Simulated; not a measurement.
# C2B2O4Pb2, a composed functional: a self-consistent calculation at fixed positions

Program: an electronic-structure code (development build), plane waves with its own PAW datasets. The cell is a known structure type with other elements put in, at an estimated volume. It was generated, and needn't be a real material.

## Input

Lengths are in Å, energies in eV and positions fractional. Keys for the starting density, mixing and convergence are left out.

```yaml
crystal:
  lattice:
    - [2.719565, 2.68766, 0.0]
    - [2.719565, -2.68766, 0.0]
    - [0.786523, 0.0, -8.58926]
  atoms:
    - { symbol: C, position: [0.633, 0.367, 0.5] }
    - { symbol: C, position: [0.367, 0.633, 0.5] }
    - { symbol: B, position: [0.273, 0.273, 0.8811] }
    - { symbol: B, position: [0.727, 0.727, 0.1189] }
    - { symbol: O, position: [0.788, 0.328, 0.6109] }
    - { symbol: O, position: [0.672, 0.212, 0.3891] }
    - { symbol: O, position: [0.212, 0.672, 0.3891] }
    - { symbol: O, position: [0.328, 0.788, 0.6109] }
    - { symbol: Pb, position: [0.7732, 0.7732, 0.777] }
    - { symbol: Pb, position: [0.2268, 0.2268, 0.223] }
kpoints:
  mp_grid: { grid: [5, 5, 2], shift: [0.5, 0.5, 0.0] }
magnetization:
  spin_polarized: false
scf:
  occupations: { method: cold, width: 0.2449 }
  lower_state_search: "off"
hamiltonian:
  pseudopotentials: { kind: paw }
  xc: { exchange: r2scan, correlation: pbesol }
basis:
  ecutwfc: 500
```

## Result

- Free energy: -26956.3293 eV per cell, -2695.6329 eV per atom (its zero depends on the PAW datasets)
- Energy extrapolated to zero smearing: -26956.3374 eV per cell
- Valence electrons: 66
- k-points at the start of the run: 18
- Spin: not polarised

Electrons near each atom are the smooth valence density's integral over a sphere (radii in Å: C 1.06, B 1.15, O 0.95, Pb 1.40). The spheres may overlap, only waves up to 11 Å⁻¹ are summed, and the values aren't ionic charges.

| Atom | Electrons |
|---|---|
| C 1 | 6.80 |
| C 2 | 6.80 |
| B 3 | 2.13 |
| B 4 | 2.13 |
| O 5 | 6.25 |
| O 6 | 6.25 |
| O 7 | 6.25 |
| O 8 | 6.25 |
| Pb 9 | 11.96 |
| Pb 10 | 11.96 |

Long-wave Fourier components of the smooth valence density, as its integral over the cell times exp(-iG·r), in electrons:

| h k l | d, Å | Re | Im |
|---|---|---|---|
| 0 0 1 | 8.589 | -16.7 | 0.00 |
| 0 0 2 | 4.295 | -9.01 | 0.00 |
| 0 1 0 | 3.815 | -3.73 | 0.00 |
| 1 0 0 | 3.815 | -3.73 | 0.00 |
| 0 1 1 | 3.573 | -10.1 | 0.00 |
| 1 0 1 | 3.573 | -10.1 | 0.00 |
| 0 1 -1 | 3.407 | 19.9 | 0.00 |
| 1 0 -1 | 3.407 | 19.9 | 0.00 |
| 0 1 2 | 2.948 | -7.03 | 0.00 |
| 1 0 2 | 2.948 | -7.03 | 0.00 |
| 0 0 3 | 2.863 | -3.98 | 0.00 |
| 0 1 -2 | 2.765 | -3.16 | 0.00 |
| 1 0 -2 | 2.765 | -3.16 | 0.00 |
| 1 1 0 | 2.708 | 1.87 | 0.00 |

This state isn't known to be the ground state.
